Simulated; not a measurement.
# Ir4V4, PBE with spin-orbit coupling: a self-consistent calculation at fixed positions

Program: an electronic-structure code (development build), plane waves with its own PAW datasets. The cell is strained, with displaced atoms. It was generated, and needn't be a real material.

## Input

Lengths are in Å, energies in eV and positions fractional. Keys for the starting density, mixing and convergence are left out.

```yaml
crystal:
  lattice:
    - [3.873127, -0.009754, 0.005707]
    - [-0.009754, 3.867524, -0.007094]
    - [0.010721, -0.013327, 7.236478]
  atoms:
    - { symbol: Ir, position: [0.002207, 0.953509, 0.993639], spin: 1, spin_axis: [0.00148, -0.00184, 1.0] }
    - { symbol: Ir, position: [0.972209, 0.981614, 0.505565], spin: 1, spin_axis: [0.00148, -0.00184, 1.0] }
    - { symbol: V, position: [0.03039, 0.462563, 0.276909], spin: 2, spin_axis: [0.00148, -0.00184, 1.0] }
    - { symbol: V, position: [0.009442, 0.489972, 0.740187], spin: 2, spin_axis: [0.00148, -0.00184, 1.0] }
    - { symbol: V, position: [0.470916, 0.980882, 0.275422], spin: 2, spin_axis: [0.00148, -0.00184, 1.0] }
    - { symbol: V, position: [0.463376, 0.964752, 0.754551], spin: 2, spin_axis: [0.00148, -0.00184, 1.0] }
    - { symbol: Ir, position: [0.510152, 0.536274, 0.990436], spin: 1, spin_axis: [0.00148, -0.00184, 1.0] }
    - { symbol: Ir, position: [0.505958, 0.471004, 0.506874], spin: 1, spin_axis: [0.00148, -0.00184, 1.0] }
kpoints:
  mp_grid: { grid: [5, 5, 3], shift: [0.5, 0.0, 0.5] }
magnetization:
  noncollinear: true
  spin_orbit: true
scf:
  occupations: { method: fermi_dirac }
hamiltonian:
  pseudopotentials: { kind: paw_fr }
  xc: pbe
basis:
  ecutwfc: 420
```

## Result

- Free energy: -59521.3229 eV per cell, -7440.1654 eV per atom (its zero depends on the PAW datasets)
- Energy extrapolated to zero smearing: -59521.1832 eV per cell
- Valence electrons: 120
- k-points at the start of the run: 75
- Spin: spinor wavefunctions, with every site's spin moment under 0.01 μB

Electrons near each atom are the smooth valence density's integral over a sphere (radii in Å: Ir 1.40, V 1.40). The spheres may overlap, only waves up to 11 Å⁻¹ are summed, and the values aren't ionic charges.

| Atom | Electrons |
|---|---|
| Ir 1 | 16.25 |
| Ir 2 | 16.43 |
| V 3 | 12.62 |
| V 4 | 12.76 |
| V 5 | 12.63 |
| V 6 | 12.82 |
| Ir 7 | 16.27 |
| Ir 8 | 16.44 |

Long-wave Fourier components of the smooth valence density, as its integral over the cell times exp(-iG·r), in electrons:

| h k l | d, Å | Re | Im |
|---|---|---|---|
| 0 0 1 | 7.236 | -4.29 | 3.04 |
| 1 0 0 | 3.873 | 0.07 | -3.33 |
| 0 1 0 | 3.868 | -0.10 | 5.90 |
| 0 0 2 | 3.618 | 9.64 | 6.06 |
| 1 0 1 | 3.419 | -1.56 | -1.36 |
| 0 1 -1 | 3.416 | 3.28 | 7.47 |
| 1 0 -1 | 3.411 | 0.15 | -1.20 |
| 0 1 1 | 3.406 | -2.12 | 6.05 |
| 1 -1 0 | 2.744 | 5.04 | 0.95 |
| 1 1 0 | 2.730 | 4.92 | -2.35 |
| 1 0 2 | 2.648 | 0.90 | 5.69 |
| 0 1 -2 | 2.647 | 0.28 | 2.40 |
| 1 0 -2 | 2.640 | -1.18 | 8.54 |
| 0 1 2 | 2.637 | -0.42 | 4.53 |

This state isn't known to be the ground state.
